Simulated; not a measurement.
# VO4, B3LYP: a self-consistent calculation at fixed positions

Program: an electronic-structure code (development build), plane waves with its own PAW datasets. The system is an isolated atom, molecule or cluster in a periodic box.

## Input

Lengths are in Å, energies in eV and positions fractional. Keys for the starting density, mixing and convergence are left out.

```yaml
crystal:
  lattice:
    - [10.056674, 0.0, 0.0]
    - [0.0, 10.056674, 0.0]
    - [0.0, 0.0, 10.056674]
  atoms:
    - { symbol: V, position: [0.5, 0.5, 0.5], spin: 2 }
    - { symbol: O, position: [0.60078631, 0.60078631, 0.60078631] }
    - { symbol: O, position: [0.60078631, 0.39921369, 0.39921369] }
    - { symbol: O, position: [0.39921369, 0.60078631, 0.39921369] }
    - { symbol: O, position: [0.39921369, 0.39921369, 0.60078631] }
kpoints:
  mp_grid: { grid: [1, 1, 1], shift: [0, 0, 0] }
magnetization:
  spin_polarized: true
scf:
  occupations: { method: fermi_dirac }
hamiltonian:
  pseudopotentials: { kind: paw }
  xc: b3lyp
basis:
  ecutwfc: 420
```

## Result

- Free energy: -5188.3216 eV per cell, -1037.6643 eV per atom (its zero depends on the PAW datasets)
- Energy extrapolated to zero smearing: -5188.3216 eV per cell
- Valence electrons: 37
- k-points at the start of the run: 1
- Spin: collinear
- Total spin moment of the cell: about -3.0 μB

Electrons near each atom are the smooth valence density's integral over a sphere (radii in Å: V 1.40, O 0.95). The spheres may overlap, only waves up to 11 Å⁻¹ are summed, and the values aren't ionic charges. The spin moments are the program's own, from other spheres that don't overlap.

| Atom | Electrons | Spin moment, μB |
|---|---|---|
| V 1 | 14.20 | 0.48 |
| O 2 | 5.41 | -0.75 |
| O 3 | 5.41 | -0.75 |
| O 4 | 5.41 | -0.75 |
| O 5 | 5.41 | -0.75 |

Long-wave Fourier components of the smooth valence density, as its integral over the cell times exp(-iG·r), in electrons:

| h k l | d, Å | Re | Im |
|---|---|---|---|
| 0 0 1 | 10.057 | -31.0 | 0.00 |
| 0 1 0 | 10.057 | -31.0 | 0.00 |
| 1 0 0 | 10.057 | -31.0 | 0.00 |
| 0 1 1 | 7.111 | 26.3 | 0.00 |
| 0 1 -1 | 7.111 | 26.3 | 0.00 |
| 1 0 1 | 7.111 | 26.2 | -0.02 |
| 1 0 -1 | 7.111 | 26.2 | -0.02 |
| 1 1 0 | 7.111 | 26.2 | 0.02 |
| 1 -1 0 | 7.111 | 26.2 | 0.02 |
| 1 1 1 | 5.806 | -22.5 | -4.70 |
| 1 1 -1 | 5.806 | -22.5 | 4.70 |
| 1 -1 1 | 5.806 | -22.5 | 4.70 |
| 1 -1 -1 | 5.806 | -22.5 | -4.70 |
| 0 0 2 | 5.028 | 16.9 | 0.00 |

This state isn't known to be the ground state.
